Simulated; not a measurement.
# Co3B2Ce, PBE +U: a self-consistent calculation at fixed positions

Program: an electronic-structure code (development build), plane waves with its own PAW datasets. The cell is a known structure type with other elements put in, at an estimated volume. It was generated, and needn't be a real material.

## Input

Lengths are in Å, energies in eV and positions fractional. Keys for the starting density, mixing and convergence are left out.

```yaml
crystal:
  lattice:
    - [5.09800281, 0.0, 0.0]
    - [-2.54900091, 4.41500075, 0.0]
    - [0.0, 0.0, 3.02458029]
  atoms:
    - { symbol: Co, position: [0.5, 0.0, 0.5], spin: 3.0 }
    - { symbol: Co, position: [0.5, 0.5, 0.5], spin: -3.0 }
    - { symbol: Co, position: [0.0, 0.5, 0.5], spin: 3.0 }
    - { symbol: B, position: [0.3333, 0.6667, 0.0] }
    - { symbol: B, position: [0.6666, 0.3333, 0.0] }
    - { symbol: Ce, position: [0.0, 0.0, 0.0], spin: -1.0 }
kpoints:
  mp_grid: { grid: [4, 4, 6], shift: [0.0, 0.0, 0.5] }
magnetization:
  spin_polarized: true
scf:
  occupations: { method: fermi_dirac }
hamiltonian:
  pseudopotentials: { kind: paw }
  xc: pbe
  hubbard:
    projectors: all-electron-ortho-atomic
    sites:
      - { species: Ce, l: f, u_eff: 6.63 }
      - { species: Co, l: d, u_eff: 1.19 }
basis:
  ecutwfc: 420
```

## Result

- Free energy: -22264.2850 eV per cell, -3710.7142 eV per atom (its zero depends on the PAW datasets)
- Energy extrapolated to zero smearing: -22264.2540 eV per cell
- Valence electrons: 69
- k-points at the start of the run: 48 (the crystal's symmetry wasn't imposed)
- Spin: collinear
- Total spin moment of the cell: about -0.6 μB

Electrons near each atom are the smooth valence density's integral over a sphere (radii in Å: Co 1.39, B 1.15, Ce 1.40). The spheres may overlap, only waves up to 11 Å⁻¹ are summed, and the values aren't ionic charges. The spin moments are the program's own, from other spheres that don't overlap.

| Atom | Electrons | Spin moment, μB |
|---|---|---|
| Co 1 | 17.29 | 0.47 |
| Co 2 | 17.29 | -0.51 |
| Co 3 | 17.29 | 0.47 |
| B 4 | 2.92 | 0.00 |
| B 5 | 2.92 | 0.00 |
| Ce 6 | 9.48 | -0.99 |

Long-wave Fourier components of the smooth valence density, as its integral over the cell times exp(-iG·r), in electrons:

| h k l | d, Å | Re | Im |
|---|---|---|---|
| 0 1 0 | 4.415 | -9.27 | 0.00 |
| 1 0 0 | 4.415 | -9.27 | 0.00 |
| 1 -1 0 | 4.415 | -9.27 | 0.00 |
| 0 0 1 | 3.025 | -30.6 | 0.00 |
| 1 1 0 | 2.549 | -6.27 | 0.00 |
| 1 -2 0 | 2.549 | -6.27 | 0.00 |
| 2 -1 0 | 2.549 | -6.27 | 0.00 |
| 0 1 1 | 2.495 | 13.5 | 0.00 |
| 0 1 -1 | 2.495 | 13.5 | 0.00 |
| 1 0 1 | 2.495 | 13.5 | 0.00 |
| 1 0 -1 | 2.495 | 13.5 | 0.00 |
| 1 -1 1 | 2.495 | 13.5 | 0.00 |
| 1 -1 -1 | 2.495 | 13.5 | 0.00 |
| 0 2 0 | 2.208 | 32.6 | 0.00 |

This state isn't known to be the ground state. An open f shell has many self-consistent states, and a run often ends in a higher one.
